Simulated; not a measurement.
# Cl4Zn2, PBE: a self-consistent calculation at fixed positions

Program: an electronic-structure code (development build), plane waves with its own PAW datasets. The cell is a crystal's, with a point defect. It was generated, and needn't be a real material.

## Input

Lengths are in Å, energies in eV and positions fractional. Keys for the starting density, mixing and convergence are left out.

```yaml
crystal:
  lattice:
    - [0.017285, 5.507267, -0.017613]
    - [5.378311, 0.017285, 0.046477]
    - [2.653327, 2.779129, -5.196473]
  atoms:
    - { symbol: Cl, position: [0.415659, 0.4066, 0.737322] }
    - { symbol: Cl, position: [0.632442, 0.15686, 0.238255] }
    - { symbol: Cl, position: [0.887176, 0.903755, 0.710616] }
    - { symbol: Zn, position: [0.10829, 0.538412, 0.279463] }
    - { symbol: Zn, position: [0.971548, 0.011444, 0.977061] }
    - { symbol: Cl, position: [0.762139, 0.26873, 0.477974] }
kpoints:
  mp_grid: { grid: [4, 4, 4], shift: [0.0, 0.5, 0.0] }
magnetization:
  spin_polarized: false
scf:
  occupations: { method: fermi_dirac }
  lower_state_search: "off"
hamiltonian:
  pseudopotentials: { kind: paw }
  xc: pbe
basis:
  ecutwfc: 420
```

## Result

- Free energy: -10953.3130 eV per cell, -1825.5522 eV per atom (its zero depends on the PAW datasets)
- Energy extrapolated to zero smearing: -10953.2065 eV per cell
- Valence electrons: 52
- k-points at the start of the run: 32
- Spin: not polarised

Electrons near each atom are the smooth valence density's integral over a sphere (radii in Å: Cl 1.28, Zn 1.40). The spheres may overlap, only waves up to 11 Å⁻¹ are summed, and the values aren't ionic charges.

| Atom | Electrons |
|---|---|
| Cl 1 | 6.17 |
| Cl 2 | 6.25 |
| Cl 3 | 6.25 |
| Zn 4 | 11.37 |
| Zn 5 | 11.13 |
| Cl 6 | 6.61 |

Long-wave Fourier components of the smooth valence density, as its integral over the cell times exp(-iG·r), in electrons:

| h k l | d, Å | Re | Im |
|---|---|---|---|
| 0 0 1 | 5.210 | 1.62 | -3.99 |
| 1 0 1 | 4.882 | 4.66 | -6.07 |
| 1 0 0 | 4.856 | 14.0 | 5.41 |
| 0 1 0 | 4.813 | 2.53 | -7.81 |
| 0 1 1 | 4.746 | 9.15 | 11.1 |
| 1 1 1 | 3.860 | 8.51 | 7.89 |
| 1 -1 0 | 3.835 | 0.63 | 5.52 |
| 1 -1 1 | 3.114 | 14.2 | 21.5 |
| 1 1 0 | 3.113 | 10.3 | 17.2 |
| 1 1 2 | 3.090 | 13.3 | -15.4 |
| 1 -1 -1 | 3.064 | 9.14 | -18.5 |
| 1 0 2 | 2.947 | 6.49 | 11.0 |
| 0 1 -1 | 2.941 | 11.0 | -5.32 |
| 1 0 -1 | 2.929 | 8.68 | 2.39 |

This state isn't known to be the ground state.
